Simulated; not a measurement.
# B2Tm, PBE: a self-consistent calculation at fixed positions

Program: an electronic-structure code (development build), plane waves with its own PAW datasets. The cell matches entry 1510846 of the Crystallography Open Database, at 1.032 times its volume per atom.

## Input

Lengths are in Å, energies in eV and positions fractional. Keys for the starting density, mixing and convergence are left out.

```yaml
crystal:
  lattice:
    - [1.645925, 2.850821, 0.0]
    - [-1.645925, 2.850821, 0.0]
    - [0.0, 0.0, 3.787047]
  atoms:
    - { symbol: B, position: [0.3333, 0.3334, 0.5] }
    - { symbol: B, position: [0.6666, 0.6667, 0.5] }
    - { symbol: Tm, position: [0.0, 0.0, 0.0] }
kpoints:
  mp_grid: { grid: [6, 6, 5], shift: [0.0, 0.0, 0.5] }
magnetization:
  spin_polarized: false
scf:
  occupations: { method: fermi_dirac }
  lower_state_search: "off"
hamiltonian:
  pseudopotentials: { kind: paw }
  xc: pbe
basis:
  ecutwfc: 420
```

## Result

- Free energy: -13224.4629 eV per cell, -4408.1543 eV per atom (its zero depends on the PAW datasets)
- Energy extrapolated to zero smearing: -13224.2888 eV per cell
- Valence electrons: 29
- k-points at the start of the run: 39
- Spin: not polarised

Electrons near each atom are the smooth valence density's integral over a sphere (radii in Å: B 1.15, Tm 1.40). The spheres may overlap, only waves up to 11 Å⁻¹ are summed, and the values aren't ionic charges.

| Atom | Electrons |
|---|---|
| B 1 | 2.90 |
| B 2 | 2.90 |
| Tm 3 | 21.10 |

Long-wave Fourier components of the smooth valence density, as its integral over the cell times exp(-iG·r), in electrons:

| h k l | d, Å | Re | Im |
|---|---|---|---|
| 0 0 1 | 3.787 | 14.0 | 0.00 |
| 0 1 0 | 2.851 | 14.0 | 0.00 |
| 1 0 0 | 2.851 | 14.0 | 0.00 |
| 1 1 0 | 2.851 | 14.0 | 0.00 |
| 0 1 1 | 2.278 | 13.8 | 0.00 |
| 0 1 -1 | 2.278 | 13.8 | 0.00 |
| 1 0 1 | 2.278 | 13.8 | 0.00 |
| 1 0 -1 | 2.278 | 13.8 | 0.00 |
| 1 1 1 | 2.278 | 13.8 | 0.00 |
| 1 1 -1 | 2.278 | 13.8 | 0.00 |
| 0 0 2 | 1.893 | 11.6 | 0.00 |
| 1 -1 0 | 1.646 | 9.45 | 0.00 |
| 1 2 0 | 1.646 | 9.45 | 0.00 |
| 2 1 0 | 1.646 | 9.45 | 0.00 |

This state isn't known to be the ground state.
